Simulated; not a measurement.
# Ge3Dy3Ru3, PBE: a self-consistent calculation at fixed positions

Program: an electronic-structure code (development build), plane waves with its own PAW datasets. The cell is a known structure type with other elements put in, then strained and with its atoms displaced. It was generated, and needn't be a real material.

## Input

Lengths are in Å, energies in eV and positions fractional. Keys for the starting density, mixing and convergence are left out.

```yaml
crystal:
  lattice:
    - [3.685306, 6.435571, 0.019328]
    - [-3.618396, 6.39694, -0.021017]
    - [0.020492, -0.000496, 3.829002]
  atoms:
    - { symbol: Ge, position: [0.249177, 0.724806, 0.023386] }
    - { symbol: Ge, position: [0.767773, 0.999812, 0.005876] }
    - { symbol: Ge, position: [0.998304, 0.240634, 0.013115] }
    - { symbol: Dy, position: [0.601753, 0.407594, 0.441344] }
    - { symbol: Dy, position: [0.419373, 0.999871, 0.47306] }
    - { symbol: Dy, position: [0.987503, 0.594303, 0.508704] }
    - { symbol: Ru, position: [0.331205, 0.344036, 0.01577] }
    - { symbol: Ru, position: [0.669758, 0.669022, 0.980999] }
    - { symbol: Ru, position: [0.019549, 0.979347, 0.514065] }
kpoints:
  mp_grid: { grid: [3, 3, 5], shift: [0.5, 0.5, 0.0] }
magnetization:
  spin_polarized: false
scf:
  occupations: { method: fermi_dirac }
  lower_state_search: "off"
hamiltonian:
  pseudopotentials: { kind: paw }
  xc: pbe
basis:
  ecutwfc: 420
```

## Result

- Free energy: -62330.2846 eV per cell, -6925.5872 eV per atom (its zero depends on the PAW datasets)
- Energy extrapolated to zero smearing: -62329.1892 eV per cell
- Valence electrons: 150
- k-points at the start of the run: 23
- Spin: not polarised

Electrons near each atom are the smooth valence density's integral over a sphere (radii in Å: Ge 1.40, Dy 1.40, Ru 1.40). The spheres may overlap, only waves up to 11 Å⁻¹ are summed, and the values aren't ionic charges.

| Atom | Electrons |
|---|---|
| Ge 1 | 13.03 |
| Ge 2 | 12.95 |
| Ge 3 | 12.91 |
| Dy 4 | 18.01 |
| Dy 5 | 17.96 |
| Dy 6 | 18.02 |
| Ru 7 | 15.10 |
| Ru 8 | 15.10 |
| Ru 9 | 15.27 |

Long-wave Fourier components of the smooth valence density, as the integral over the cell of the density times exp(-iG·r), in electrons:

| h k l | d, Å | Re | Im |
|---|---|---|---|
| 1 1 0 | 6.416 | 1.84 | 1.81 |
| 1 0 0 | 6.376 | 2.43 | 1.72 |
| 0 1 0 | 6.319 | -1.13 | 2.52 |
| 0 0 1 | 3.829 | 1.21 | -8.66 |
| 2 1 0 | 3.708 | 9.83 | 6.30 |
| 1 2 0 | 3.674 | 2.44 | -8.01 |
| 1 -1 0 | 3.651 | 5.88 | -8.37 |
| 1 0 1 | 3.296 | -2.22 | 5.94 |
| 0 1 -1 | 3.289 | 0.78 | -3.63 |
| 1 1 -1 | 3.288 | 1.78 | 6.92 |
| 1 1 1 | 3.287 | 1.81 | -1.74 |
| 1 0 -1 | 3.269 | 0.33 | -7.22 |
| 0 1 1 | 3.261 | -8.21 | 0.17 |
| 2 2 0 | 3.208 | 16.4 | 3.49 |

This state isn't known to be the ground state. Spin polarisation was switched off, and a magnetic state may lie much lower.
